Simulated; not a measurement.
# CRh2B2Tb, r2SCANh: a self-consistent calculation at fixed positions

Program: an electronic-structure code (development build), plane waves with its own PAW datasets. The cell is a known structure type with other elements put in, at an estimated volume. It was generated, and needn't be a real material.

## Input

Lengths are in Å, energies in eV and positions fractional. Keys for the starting density, mixing and convergence are left out.

```yaml
crystal:
  lattice:
    - [0.0, 3.810613, 0.0]
    - [3.810613, 0.0, 0.0]
    - [1.905306, 1.905306, -5.04512]
  atoms:
    - { symbol: C, position: [0.0, 0.0, 0.0] }
    - { symbol: Rh, position: [0.75, 0.25, 0.5] }
    - { symbol: Rh, position: [0.25, 0.75, 0.5] }
    - { symbol: B, position: [0.14772, 0.14772, 0.70456] }
    - { symbol: B, position: [0.85228, 0.85228, 0.29544] }
    - { symbol: Tb, position: [0.5, 0.5, 0.0] }
kpoints:
  mp_grid: { grid: [3, 3, 2], shift: [0, 0, 0] }
magnetization:
  spin_polarized: false
scf:
  occupations: { method: fermi_dirac }
hamiltonian:
  pseudopotentials: { kind: paw }
  xc: r2scanh
basis:
  ecutwfc: 500
```

## Result

The hybrid ran on the mesh above. Its free energy and density were then corrected to a 5×5×4 mesh, by adding the change that an r2SCAN run showed between the two meshes.

- Free energy: -23347.6083 eV per cell, -3891.2680 eV per atom (its zero depends on the PAW datasets)
- Valence electrons: 63
- Spin: not polarised

Electrons near each atom are the smooth valence density's integral over a sphere (radii in Å: C 1.06, Rh 1.40, B 1.15, Tb 1.40). The spheres may overlap, only waves up to 11 Å⁻¹ are summed, and the values aren't ionic charges.

| Atom | Electrons |
|---|---|
| C 1 | 4.20 |
| Rh 2 | 16.78 |
| Rh 3 | 16.78 |
| B 4 | 3.49 |
| B 5 | 3.49 |
| Tb 6 | 16.69 |

Long-wave Fourier components of the smooth valence density, as its integral over the cell times exp(-iG·r), in electrons:

| h k l | d, Å | Re | Im |
|---|---|---|---|
| 0 0 1 | 5.045 | -11.2 | 0.00 |
| 0 1 0 | 3.565 | -8.07 | 0.00 |
| 0 1 1 | 3.565 | -8.07 | 0.00 |
| 1 0 0 | 3.565 | -8.08 | 0.00 |
| 1 0 1 | 3.565 | -8.08 | 0.00 |
| 1 1 1 | 2.695 | -4.50 | 0.00 |
| 1 -1 0 | 2.695 | -4.50 | 0.00 |
| 0 0 2 | 2.523 | 28.3 | 0.00 |
| 0 1 2 | 2.522 | -9.79 | 0.00 |
| 0 1 -1 | 2.522 | -9.80 | 0.00 |
| 1 0 2 | 2.522 | -9.79 | 0.00 |
| 1 0 -1 | 2.522 | -9.79 | 0.00 |
| 1 1 0 | 2.377 | 27.6 | 0.00 |
| 1 1 2 | 2.377 | 27.6 | 0.00 |

This state isn't known to be the ground state.
